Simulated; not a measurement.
# Sc2Cl6, r2SCAN: a self-consistent calculation at fixed positions

Program: an electronic-structure code (development build), plane waves with its own PAW datasets. The cell is a known structure type with other elements put in, at an estimated volume. It was generated, and needn't be a real material.

## Input

Lengths are in Å, energies in eV and positions fractional. Keys for the starting density, mixing and convergence are left out.

```yaml
crystal:
  lattice:
    - [3.774899, 6.538314, 0.0]
    - [-3.774899, 6.538314, 0.0]
    - [0.0, 0.0, 4.178756]
  atoms:
    - { symbol: Sc, position: [0.3333, 0.3334, 0.25] }
    - { symbol: Sc, position: [0.6666, 0.6667, 0.75] }
    - { symbol: Cl, position: [0.375, 0.917, 0.25] }
    - { symbol: Cl, position: [0.083, 0.292, 0.75] }
    - { symbol: Cl, position: [0.708, 0.375, 0.25] }
    - { symbol: Cl, position: [0.625, 0.083, 0.75] }
    - { symbol: Cl, position: [0.917, 0.708, 0.25] }
    - { symbol: Cl, position: [0.292, 0.625, 0.75] }
kpoints:
  mp_grid: { grid: [3, 3, 4], shift: [0.0, 0.0, 0.0] }
magnetization:
  spin_polarized: false
scf:
  occupations: { method: fermi_dirac, width: 0.0266 }
  lower_state_search: "off"
hamiltonian:
  pseudopotentials: { kind: paw }
  xc: r2scan
basis:
  ecutwfc: 500
```

## Result

- Free energy: -10798.0667 eV per cell, -1349.7583 eV per atom (its zero depends on the PAW datasets)
- Energy extrapolated to zero smearing: -10798.0667 eV per cell
- Valence electrons: 64
- k-points at the start of the run: 15
- Spin: not polarised

Electrons near each atom are the smooth valence density's integral over a sphere (radii in Å: Sc 1.40, Cl 1.28). The spheres may overlap, only waves up to 11 Å⁻¹ are summed, and the values aren't ionic charges.

| Atom | Electrons |
|---|---|
| Sc 1 | 8.92 |
| Sc 2 | 8.92 |
| Cl 3 | 6.16 |
| Cl 4 | 6.16 |
| Cl 5 | 6.16 |
| Cl 6 | 6.16 |
| Cl 7 | 6.16 |
| Cl 8 | 6.16 |

Long-wave Fourier components of the smooth valence density, as the integral over the cell of the density times exp(-iG·r), in electrons:

| h k l | d, Å | Re | Im |
|---|---|---|---|
| 0 1 0 | 6.538 | -10.3 | 0.00 |
| 1 0 0 | 6.538 | -10.3 | 0.00 |
| 1 1 0 | 6.538 | -10.3 | 0.00 |
| 1 -1 0 | 3.775 | 3.38 | 0.01 |
| 1 2 0 | 3.775 | 3.38 | 0.00 |
| 2 1 0 | 3.775 | 3.38 | 0.00 |
| 0 1 1 | 3.521 | -5.33 | 0.00 |
| 0 1 -1 | 3.521 | 5.33 | 0.00 |
| 1 0 1 | 3.521 | -5.33 | 0.00 |
| 1 0 -1 | 3.521 | 5.33 | 0.00 |
| 1 1 1 | 3.521 | 5.33 | 0.00 |
| 1 1 -1 | 3.521 | -5.33 | 0.00 |
| 0 2 0 | 3.269 | -9.12 | 0.00 |
| 2 0 0 | 3.269 | -9.12 | 0.00 |

This state isn't known to be the ground state.
